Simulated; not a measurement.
# HSnGaCa, PBE: a self-consistent calculation at fixed positions

Program: an electronic-structure code (development build), plane waves with its own PAW datasets. The cell is strained, with displaced atoms. It was generated, and needn't be a real material.

## Input

Lengths are in Å, energies in eV and positions fractional. Keys for the starting density, mixing and convergence are left out.

```yaml
crystal:
  lattice:
    - [2.161701, 3.648671, 0.136544]
    - [-2.261241, 3.70614, 0.153715]
    - [-0.019453, 0.189849, 5.081245]
  atoms:
    - { symbol: H, position: [0.663409, 0.638341, 0.959992] }
    - { symbol: Sn, position: [0.331614, 0.337563, 0.445038] }
    - { symbol: Ga, position: [0.667137, 0.646272, 0.62108] }
    - { symbol: Ca, position: [0.01112, 0.96733, 0.019842] }
kpoints:
  mp_grid: { grid: [5, 5, 4], shift: [0.5, 0.5, 0.0] }
magnetization:
  spin_polarized: false
scf:
  occupations: { method: fermi_dirac }
  lower_state_search: "off"
hamiltonian:
  pseudopotentials: { kind: paw }
  xc: pbe
basis:
  ecutwfc: 420
```

## Result

- Free energy: -11641.3717 eV per cell, -2910.3429 eV per atom (its zero depends on the PAW datasets)
- Energy extrapolated to zero smearing: -11641.3702 eV per cell
- Valence electrons: 38
- k-points at the start of the run: 51
- Spin: not polarised

Electrons near each atom are the smooth valence density's integral over a sphere (radii in Å: H 0.66, Sn 1.40, Ga 1.40, Ca 1.40). The spheres may overlap, only waves up to 11 Å⁻¹ are summed, and the values aren't ionic charges.

| Atom | Electrons |
|---|---|
| H 1 | 0.66 |
| Sn 2 | 12.41 |
| Ga 3 | 12.21 |
| Ca 4 | 8.38 |

Long-wave Fourier components of the smooth valence density, as its integral over the cell times exp(-iG·r), in electrons:

| h k l | d, Å | Re | Im |
|---|---|---|---|
| 0 0 1 | 5.070 | -10.3 | 3.15 |
| 0 1 0 | 3.832 | -5.41 | 1.70 |
| 1 0 0 | 3.744 | -3.73 | 0.54 |
| 1 1 0 | 3.668 | -2.42 | -0.75 |
| 0 1 1 | 3.126 | 5.84 | -0.04 |
| 1 1 1 | 3.086 | 20.4 | -2.43 |
| 1 0 1 | 3.062 | 4.23 | -1.32 |
| 0 1 -1 | 2.992 | 20.3 | 6.04 |
| 1 0 -1 | 2.964 | 20.0 | 3.63 |
| 1 1 -1 | 2.869 | 2.88 | 1.36 |
| 0 0 2 | 2.535 | 10.9 | -4.73 |
| 1 -1 0 | 2.211 | 17.7 | -1.95 |
| 1 1 2 | 2.164 | -8.09 | 3.57 |
| 1 2 0 | 2.164 | 17.1 | 3.12 |

This state isn't known to be the ground state.
